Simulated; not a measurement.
# NaScO2H2Hf, r2SCAN: a self-consistent calculation at fixed positions

Program: an electronic-structure code (development build), plane waves with its own PAW datasets. The cell is a stack of two films. It was generated, and needn't be a real material.

## Input

Lengths are in Å, energies in eV and positions fractional. Keys for the starting density, mixing and convergence are left out.

```yaml
crystal:
  lattice:
    - [4.738851, 0.033355, 0.071805]
    - [-1.243633, -2.99098, -0.015508]
    - [0.094261, -0.00592, 6.005428]
  atoms:
    - { symbol: Na, position: [0.989697, 0.826029, 0.069302] }
    - { symbol: Sc, position: [0.452154, 0.583104, 0.372149] }
    - { symbol: O, position: [0.216476, 0.964041, 0.515489] }
    - { symbol: O, position: [0.680983, 0.183009, 0.203428] }
    - { symbol: H, position: [0.224455, 0.669428, 0.874946] }
    - { symbol: H, position: [0.910432, 0.969809, 0.711446] }
    - { symbol: Hf, position: [0.583713, 0.330829, 0.798022] }
kpoints:
  mp_grid: { grid: [4, 6, 3], shift: [0.0, 0.5, 0.0] }
magnetization:
  spin_polarized: false
scf:
  occupations: { method: fermi_dirac }
  lower_state_search: "off"
hamiltonian:
  pseudopotentials: { kind: paw }
  xc: r2scan
basis:
  ecutwfc: 500
```

## Result

- Free energy: -20532.9502 eV per cell, -2933.2786 eV per atom (its zero depends on the PAW datasets)
- Energy extrapolated to zero smearing: -20532.9136 eV per cell
- Valence electrons: 60
- k-points at the start of the run: 36
- Spin: not polarised

Electrons near each atom are the smooth valence density's integral over a sphere (radii in Å: Na 1.40, Sc 1.40, O 0.95, H 0.66, Hf 1.40). The spheres may overlap, only waves up to 11 Å⁻¹ are summed, and the values aren't ionic charges.

| Atom | Electrons |
|---|---|
| Na 1 | 8.73 |
| Sc 2 | 9.91 |
| O 3 | 5.66 |
| O 4 | 5.68 |
| H 5 | 0.66 |
| H 6 | 0.61 |
| Hf 7 | 23.80 |

Long-wave Fourier components of the smooth valence density, as its integral over the cell times exp(-iG·r), in electrons:

| h k l | d, Å | Re | Im |
|---|---|---|---|
| 0 0 1 | 6.003 | 4.16 | 8.66 |
| 1 0 0 | 4.362 | -18.6 | 7.90 |
| 1 0 1 | 3.579 | -0.95 | -0.81 |
| 1 0 -1 | 3.480 | 10.0 | 21.1 |
| 1 -1 0 | 3.086 | 2.80 | -22.6 |
| 0 0 2 | 3.002 | -10.2 | 8.10 |
| 0 1 0 | 2.982 | -4.06 | -8.20 |
| 1 -1 1 | 2.765 | 14.5 | -8.66 |
| 1 -1 -1 | 2.724 | -17.7 | -8.15 |
| 0 1 1 | 2.673 | 13.2 | -8.56 |
| 0 1 -1 | 2.668 | -13.4 | 3.28 |
| 1 0 2 | 2.507 | 16.4 | -29.8 |
| 1 0 -2 | 2.439 | 16.8 | 3.32 |
| 2 -1 0 | 2.221 | 6.72 | 0.00 |

This state isn't known to be the ground state.
